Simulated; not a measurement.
# NaCrSe2, a composed functional: a self-consistent calculation at fixed positions

Program: an electronic-structure code (development build), plane waves with its own PAW datasets. The cell is strained, with displaced atoms. It was generated, and needn't be a real material.

## Input

Lengths are in Å, energies in eV and positions fractional. Keys for the starting density, mixing and convergence are left out.

```yaml
crystal:
  lattice:
    - [1.910585, 3.138147, 0.043996]
    - [-1.847548, 3.101752, 0.054911]
    - [-0.040897, -1.975947, 6.576538]
  atoms:
    - { symbol: Na, position: [0.495056, 0.503438, 0.503552] }
    - { symbol: Cr, position: [0.994301, 0.993277, 0.993604] }
    - { symbol: Se, position: [0.2684, 0.267438, 0.795578] }
    - { symbol: Se, position: [0.723637, 0.743006, 0.203991] }
kpoints:
  mp_grid: { grid: [6, 6, 3], shift: [0.0, 0.5, 0.0] }
magnetization:
  spin_polarized: false
scf:
  occupations: { method: fermi_dirac, width: 0.017 }
  lower_state_search: "off"
hamiltonian:
  pseudopotentials: { kind: paw }
  xc: { exchange: { rpbe: 0.26, b88: 0.74 }, correlation: pbesol }
basis:
  ecutwfc: 420
```

## Result

- Free energy: -15850.6374 eV per cell, -3962.6593 eV per atom (its zero depends on the PAW datasets)
- Energy extrapolated to zero smearing: -15850.6325 eV per cell
- Valence electrons: 55
- k-points at the start of the run: 54
- Spin: not polarised

Electrons near each atom are the smooth valence density's integral over a sphere (radii in Å: Na 1.40, Cr 1.40, Se 1.40). The spheres may overlap, only waves up to 11 Å⁻¹ are summed, and the values aren't ionic charges.

| Atom | Electrons |
|---|---|
| Na 1 | 8.32 |
| Cr 2 | 13.40 |
| Se 3 | 15.19 |
| Se 4 | 15.14 |

Long-wave Fourier components of the smooth valence density, as the integral over the cell of the density times exp(-iG·r), in electrons:

| h k l | d, Å | Re | Im |
|---|---|---|---|
| 0 0 1 | 6.607 | 12.8 | 0.70 |
| 0 0 2 | 3.304 | -2.71 | 0.43 |
| 1 0 0 | 3.210 | -0.22 | 0.05 |
| 0 1 0 | 3.161 | 1.20 | 0.61 |
| 1 0 -1 | 3.076 | -5.74 | -0.21 |
| 1 1 -1 | 3.066 | 1.29 | 0.17 |
| 0 1 -1 | 3.018 | -5.36 | 0.76 |
| 1 1 0 | 3.002 | -5.34 | 0.97 |
| 1 0 1 | 2.730 | 33.7 | 1.21 |
| 0 1 1 | 2.709 | 34.0 | -0.15 |
| 1 1 -2 | 2.602 | 33.1 | 0.13 |
| 1 0 -2 | 2.499 | -5.95 | -1.01 |
| 1 1 1 | 2.490 | -7.20 | 1.11 |
| 0 1 -2 | 2.460 | -6.98 | -0.12 |

This state isn't known to be the ground state. Spin polarisation was switched off, and a magnetic state may lie much lower.
